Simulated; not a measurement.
# SrPt3Al2Ge2Ir2Yb, PBE: a self-consistent calculation at fixed positions

Program: an electronic-structure code (development build), plane waves with its own PAW datasets. The cell is a stack of two films. It was generated, and needn't be a real material.

## Input

Lengths are in Å, energies in eV and positions fractional. Keys for the starting density, mixing and convergence are left out.

```yaml
crystal:
  lattice:
    - [5.693961, -0.107857, 0.03605]
    - [-2.272382, 4.390647, -0.110071]
    - [0.051011, -0.175816, 8.046174]
  atoms:
    - { symbol: Sr, position: [0.300825, 0.582797, 0.118172] }
    - { symbol: Pt, position: [0.747488, 0.627802, 0.401725] }
    - { symbol: Pt, position: [0.764517, 0.05606, 0.403801] }
    - { symbol: Pt, position: [0.28082, 0.104482, 0.406954] }
    - { symbol: Al, position: [0.945764, 0.907563, 0.116194] }
    - { symbol: Al, position: [0.604107, 0.29621, 0.131529] }
    - { symbol: Ge, position: [0.974449, 0.488273, 0.608136] }
    - { symbol: Ge, position: [0.712202, 0.878411, 0.952253] }
    - { symbol: Ir, position: [0.910185, 0.473609, 0.87143] }
    - { symbol: Ir, position: [0.810618, 0.977684, 0.674766] }
    - { symbol: Yb, position: [0.383731, 0.200013, 0.763722] }
kpoints:
  mp_grid: { grid: [4, 4, 3], shift: [0.5, 0.5, 0.0] }
magnetization:
  spin_polarized: false
scf:
  occupations: { method: fermi_dirac }
  lower_state_search: "off"
hamiltonian:
  pseudopotentials: { kind: paw }
  xc: pbe
basis:
  ecutwfc: 420
```

## Result

- Free energy: -88436.8373 eV per cell, -8039.7125 eV per atom (its zero depends on the PAW datasets)
- Energy extrapolated to zero smearing: -88436.6797 eV per cell
- Valence electrons: 156
- k-points at the start of the run: 24
- Spin: not polarised

Electrons near each atom are the smooth valence density's integral over a sphere (radii in Å: Sr 1.40, Pt 1.40, Al 1.40, Ge 1.40, Ir 1.40, Yb 1.40). The spheres may overlap, only waves up to 11 Å⁻¹ are summed, and the values aren't ionic charges.

| Atom | Electrons |
|---|---|
| Sr 1 | 8.40 |
| Pt 2 | 17.81 |
| Pt 3 | 17.96 |
| Pt 4 | 16.92 |
| Al 5 | 3.04 |
| Al 6 | 2.31 |
| Ge 7 | 13.80 |
| Ge 8 | 13.83 |
| Ir 9 | 16.34 |
| Ir 10 | 16.49 |
| Yb 11 | 22.07 |

Long-wave Fourier components of the smooth valence density, as its integral over the cell times exp(-iG·r), in electrons:

| h k l | d, Å | Re | Im |
|---|---|---|---|
| 0 0 1 | 8.040 | -23.4 | 22.2 |
| 1 0 0 | 5.007 | 6.90 | 30.0 |
| 1 -1 0 | 4.514 | 9.26 | -6.45 |
| 0 1 0 | 4.344 | 12.5 | -12.3 |
| 1 0 -1 | 4.268 | -4.83 | -13.7 |
| 1 0 1 | 4.233 | -9.18 | -1.15 |
| 0 0 2 | 4.020 | -0.04 | 30.1 |
| 1 -1 1 | 3.999 | 0.79 | 3.37 |
| 0 1 -1 | 3.893 | -28.1 | 9.95 |
| 1 -1 -1 | 3.875 | -13.8 | 17.4 |
| 0 1 1 | 3.754 | 4.14 | 7.82 |
| 1 0 -2 | 3.149 | 23.9 | 23.5 |
| 1 0 2 | 3.121 | -5.43 | 9.24 |
| 1 -1 2 | 3.059 | 14.9 | 24.6 |

This state isn't known to be the ground state.
